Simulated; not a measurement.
# Ti2O6Th, PBE: a self-consistent calculation at fixed positions

Program: an electronic-structure code (development build), plane waves with its own PAW datasets. The cell is disordered. It was generated, and needn't be a real material.

## Input

Lengths are in Å, energies in eV and positions fractional. Keys for the starting density, mixing and convergence are left out.

```yaml
crystal:
  lattice:
    - [4.814593, -0.683053, -0.182928]
    - [-0.584186, 4.73961, 0.904702]
    - [0.781143, 0.158385, 5.384676]
  atoms:
    - { symbol: Ti, position: [0.478718, 0.138237, 0.383594] }
    - { symbol: Ti, position: [0.062049, 0.362529, 0.643379] }
    - { symbol: O, position: [0.812937, 0.602813, 0.27677] }
    - { symbol: O, position: [0.114123, 0.994282, 0.966291] }
    - { symbol: Th, position: [0.635031, 0.704113, 0.836551] }
    - { symbol: O, position: [0.256034, 0.77658, 0.180264] }
    - { symbol: O, position: [0.486544, 0.660528, 0.378316] }
    - { symbol: O, position: [0.957132, 0.272157, 0.163563] }
    - { symbol: O, position: [0.481894, 0.136475, 0.958558] }
kpoints:
  mp_grid: { grid: [4, 4, 4], shift: [0.0, 0.5, 0.0] }
magnetization:
  spin_polarized: false
scf:
  occupations: { method: fermi_dirac }
  lower_state_search: "off"
hamiltonian:
  pseudopotentials: { kind: paw }
  xc: pbe
basis:
  ecutwfc: 420
```

## Result

- Free energy: -21624.5771 eV per cell, -2402.7308 eV per atom (its zero depends on the PAW datasets)
- Energy extrapolated to zero smearing: -21624.4344 eV per cell
- Valence electrons: 72
- k-points at the start of the run: 32
- Spin: not polarised

Electrons near each atom are the smooth valence density's integral over a sphere (radii in Å: Ti 1.40, O 0.95, Th 1.40). The spheres may overlap, only waves up to 11 Å⁻¹ are summed, and the values aren't ionic charges.

| Atom | Electrons |
|---|---|
| Ti 1 | 10.60 |
| Ti 2 | 10.63 |
| O 3 | 5.43 |
| O 4 | 5.46 |
| Th 5 | 8.48 |
| O 6 | 5.46 |
| O 7 | 5.54 |
| O 8 | 5.35 |
| O 9 | 5.53 |

Long-wave Fourier components of the smooth valence density, as its integral over the cell times exp(-iG·r), in electrons:

| h k l | d, Å | Re | Im |
|---|---|---|---|
| 0 0 1 | 5.269 | 1.51 | -8.16 |
| 1 0 0 | 4.634 | -4.73 | -2.86 |
| 0 1 0 | 4.563 | -0.10 | -3.87 |
| 0 1 1 | 3.927 | 11.9 | 2.34 |
| 1 -1 0 | 3.857 | -4.69 | -0.51 |
| 1 0 1 | 3.795 | 3.85 | 5.11 |
| 1 0 -1 | 3.232 | 3.47 | -6.13 |
| 1 -1 -1 | 3.208 | 11.0 | -13.0 |
| 0 1 -1 | 3.112 | 4.71 | 4.35 |
| 1 -1 1 | 3.025 | -5.39 | 1.16 |
| 1 1 0 | 2.863 | -9.42 | -11.6 |
| 1 1 1 | 2.821 | 6.74 | -7.79 |
| 0 0 2 | 2.635 | -3.12 | 4.80 |
| 0 1 2 | 2.551 | 4.67 | 1.48 |

This state isn't known to be the ground state.
